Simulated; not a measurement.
# Ti5Te4, a composed functional: a self-consistent calculation at fixed positions

Program: an electronic-structure code (development build), plane waves with its own PAW datasets. The cell is a known structure type with other elements put in, at an estimated volume. It was generated, and needn't be a real material.

## Input

Lengths are in Å, energies in eV and positions fractional. Keys for the starting density, mixing and convergence are left out.

```yaml
crystal:
  lattice:
    - [0.0, 0.0, 3.685433]
    - [5.068784, -5.068784, 1.842717]
    - [5.068784, 5.068784, -1.842717]
  atoms:
    - { symbol: Ti, position: [0.0, 0.0, 0.0] }
    - { symbol: Ti, position: [0.38, 0.93, 0.69] }
    - { symbol: Ti, position: [0.31, 0.31, 0.93] }
    - { symbol: Ti, position: [0.62, 0.07, 0.31] }
    - { symbol: Ti, position: [0.69, 0.69, 0.07] }
    - { symbol: Te, position: [0.28, 0.78, 0.34] }
    - { symbol: Te, position: [0.06, 0.66, 0.78] }
    - { symbol: Te, position: [0.72, 0.22, 0.66] }
    - { symbol: Te, position: [0.94, 0.34, 0.22] }
kpoints:
  mp_grid: { grid: [3, 2, 2], shift: [0, 0, 0] }
magnetization:
  spin_polarized: false
scf:
  occupations: { method: fermi_dirac }
hamiltonian:
  pseudopotentials: { kind: paw }
  xc: { preset: r2scan0, exx: 0.305 }
basis:
  ecutwfc: 500
```

## Result

The hybrid ran on the mesh above. Its free energy and density were then corrected to a 5×3×3 mesh, by adding the change that an r2SCAN run showed between the two meshes.

- Free energy: -40498.8925 eV per cell, -4499.8769 eV per atom (its zero depends on the PAW datasets)
- Valence electrons: 124
- k-points at the start of the run: 8
- Spin: not polarised

Electrons near each atom are the smooth valence density's integral over a sphere (radii in Å: Ti 1.40, Te 1.40). The spheres may overlap, only waves up to 11 Å⁻¹ are summed, and the values aren't ionic charges.

| Atom | Electrons |
|---|---|
| Ti 1 | 10.90 |
| Ti 2 | 10.89 |
| Ti 3 | 10.88 |
| Ti 4 | 10.89 |
| Ti 5 | 10.88 |
| Te 6 | 14.35 |
| Te 7 | 14.35 |
| Te 8 | 14.35 |
| Te 9 | 14.35 |

Long-wave Fourier components of the smooth valence density, as its integral over the cell times exp(-iG·r), in electrons:

| h k l | d, Å | Re | Im |
|---|---|---|---|
| 0 0 1 | 7.168 | 12.5 | 0.00 |
| 0 1 0 | 7.168 | 12.5 | 0.00 |
| 0 1 1 | 5.069 | -8.29 | 0.00 |
| 0 1 -1 | 5.069 | -8.27 | 0.00 |
| 0 0 2 | 3.584 | -22.4 | 0.00 |
| 0 2 0 | 3.584 | -22.4 | 0.00 |
| 1 0 0 | 3.464 | 5.91 | 0.00 |
| 1 0 -1 | 3.464 | 5.92 | 0.00 |
| 1 1 0 | 3.464 | 5.93 | 0.00 |
| 1 1 -1 | 3.464 | 5.90 | 0.00 |
| 0 1 2 | 3.206 | -6.11 | 0.00 |
| 0 1 -2 | 3.206 | 10.9 | 0.00 |
| 0 2 1 | 3.206 | 10.9 | 0.00 |
| 0 2 -1 | 3.206 | -6.06 | 0.00 |

This state isn't known to be the ground state.
